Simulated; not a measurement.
# GeMn, r2SCAN: a self-consistent calculation at fixed positions

Program: an electronic-structure code (development build), plane waves with its own PAW datasets. The system is an isolated atom, molecule or cluster in a periodic box.

## Input

Lengths are in Å, energies in eV and positions fractional. Keys for the starting density, mixing and convergence are left out.

```yaml
crystal:
  lattice:
    - [12.056408, 0.0, 0.0]
    - [0.0, 11.852429, 0.0]
    - [0.0, 0.0, 12.668017]
  atoms:
    - { symbol: Ge, position: [0.255717, 0.589875, 0.386488] }
    - { symbol: Mn, position: [0.191256, 0.431934, 0.623451] }
kpoints:
  mp_grid: { grid: [1, 1, 1], shift: [0.0, 0.0, 0.0] }
magnetization:
  spin_polarized: false
scf:
  occupations: { method: gaussian, width: 0.0113 }
  lower_state_search: "off"
hamiltonian:
  pseudopotentials: { kind: paw }
  xc: r2scan
basis:
  ecutwfc: 500
```

## Result

- Free energy: -8194.6601 eV per cell, -4097.3300 eV per atom (its zero depends on the PAW datasets)
- Energy extrapolated to zero smearing: -8194.6550 eV per cell
- Valence electrons: 29
- k-points at the start of the run: 1
- Spin: not polarised

Electrons near each atom are the smooth valence density's integral over a sphere (radii in Å: Ge 1.40, Mn 1.40). The spheres may overlap, only waves up to 11 Å⁻¹ are summed, and the values aren't ionic charges.

| Atom | Electrons |
|---|---|
| Ge 1 | 12.28 |
| Mn 2 | 13.70 |

Long-wave Fourier components of the smooth valence density, as its integral over the cell times exp(-iG·r), in electrons:

| h k l | d, Å | Re | Im |
|---|---|---|---|
| 0 0 1 | 12.668 | -20.8 | 1.27 |
| 1 0 0 | 12.056 | 4.75 | -27.1 |
| 0 1 0 | 11.852 | -24.7 | 1.26 |
| 1 0 1 | 8.733 | -2.70 | 23.3 |
| 1 0 -1 | 8.733 | -3.89 | 15.6 |
| 0 1 1 | 8.655 | 26.4 | -2.87 |
| 0 1 -1 | 8.655 | 9.07 | 0.57 |
| 1 1 0 | 8.452 | -2.64 | 20.8 |
| 1 -1 0 | 8.452 | -5.83 | 25.5 |
| 1 1 1 | 7.031 | 1.73 | -26.5 |
| 1 1 -1 | 7.031 | 1.41 | -3.43 |
| 1 -1 1 | 7.031 | 1.94 | -13.5 |
| 1 -1 -1 | 7.031 | 6.70 | -23.0 |
| 0 0 2 | 6.334 | 2.26 | -1.11 |

This state isn't known to be the ground state.
